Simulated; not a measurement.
# K4P4Sm2In2, PBE: a self-consistent calculation at fixed positions

Program: an electronic-structure code (development build), plane waves with its own PAW datasets. The cell is disordered. It was generated, and needn't be a real material.

## Input

Lengths are in Å, energies in eV and positions fractional. Keys for the starting density, mixing and convergence are left out.

```yaml
crystal:
  lattice:
    - [5.487531, -0.986584, 0.355742]
    - [0.315414, 8.77656, 1.882998]
    - [-0.130008, 0.287264, 8.057327]
  atoms:
    - { symbol: K, position: [0.467736, 0.102251, 0.335601] }
    - { symbol: K, position: [0.899238, 0.583287, 0.496909] }
    - { symbol: K, position: [0.392246, 0.684001, 0.134336] }
    - { symbol: K, position: [0.144885, 0.911339, 0.746025] }
    - { symbol: P, position: [0.723528, 0.618181, 0.848919] }
    - { symbol: P, position: [0.703571, 0.425256, 0.128103] }
    - { symbol: P, position: [0.367142, 0.635299, 0.675211] }
    - { symbol: P, position: [0.521557, 0.061767, 0.966969] }
    - { symbol: Sm, position: [0.233117, 0.341384, 0.962555] }
    - { symbol: Sm, position: [0.942046, 0.9393, 0.162723] }
    - { symbol: In, position: [0.384956, 0.348167, 0.568002] }
    - { symbol: In, position: [0.001764, 0.285663, 0.352509] }
kpoints:
  mp_grid: { grid: [3, 2, 3], shift: [0.0, 0.5, 0.0] }
magnetization:
  spin_polarized: false
scf:
  occupations: { method: fermi_dirac }
  lower_state_search: "off"
hamiltonian:
  pseudopotentials: { kind: paw }
  xc: pbe
basis:
  ecutwfc: 420
```

## Result

- Free energy: -36849.5958 eV per cell, -3070.7996 eV per atom (its zero depends on the PAW datasets)
- Energy extrapolated to zero smearing: -36848.6622 eV per cell
- Valence electrons: 114
- k-points at the start of the run: 9
- Spin: not polarised

Electrons near each atom are the smooth valence density's integral over a sphere (radii in Å: K 1.40, P 1.39, Sm 1.40, In 1.40). The spheres may overlap, only waves up to 11 Å⁻¹ are summed, and the values aren't ionic charges.

| Atom | Electrons |
|---|---|
| K 1 | 7.93 |
| K 2 | 7.90 |
| K 3 | 7.89 |
| K 4 | 7.86 |
| P 5 | 4.25 |
| P 6 | 4.28 |
| P 7 | 4.27 |
| P 8 | 4.21 |
| Sm 9 | 13.64 |
| Sm 10 | 13.68 |
| In 11 | 11.40 |
| In 12 | 11.49 |

Long-wave Fourier components of the smooth valence density, as its integral over the cell times exp(-iG·r), in electrons:

| h k l | d, Å | Re | Im |
|---|---|---|---|
| 0 1 0 | 8.626 | -7.00 | -14.8 |
| 0 0 1 | 7.798 | 4.41 | -13.1 |
| 0 1 1 | 6.679 | 2.06 | -3.91 |
| 1 0 0 | 5.528 | 5.28 | -17.8 |
| 0 1 -1 | 5.175 | 14.7 | 16.8 |
| 1 -1 0 | 4.979 | 19.3 | 0.55 |
| 1 0 1 | 4.678 | 10.6 | -12.6 |
| 1 1 0 | 4.385 | -4.85 | 6.57 |
| 1 0 -1 | 4.359 | -12.5 | 5.43 |
| 1 -1 -1 | 4.353 | -1.27 | 5.52 |
| 0 2 0 | 4.313 | -0.86 | 14.7 |
| 0 2 1 | 4.254 | 1.14 | 8.90 |
| 1 1 1 | 4.170 | 2.32 | -0.11 |
| 1 -1 1 | 4.056 | 18.8 | 14.9 |

This state isn't known to be the ground state.
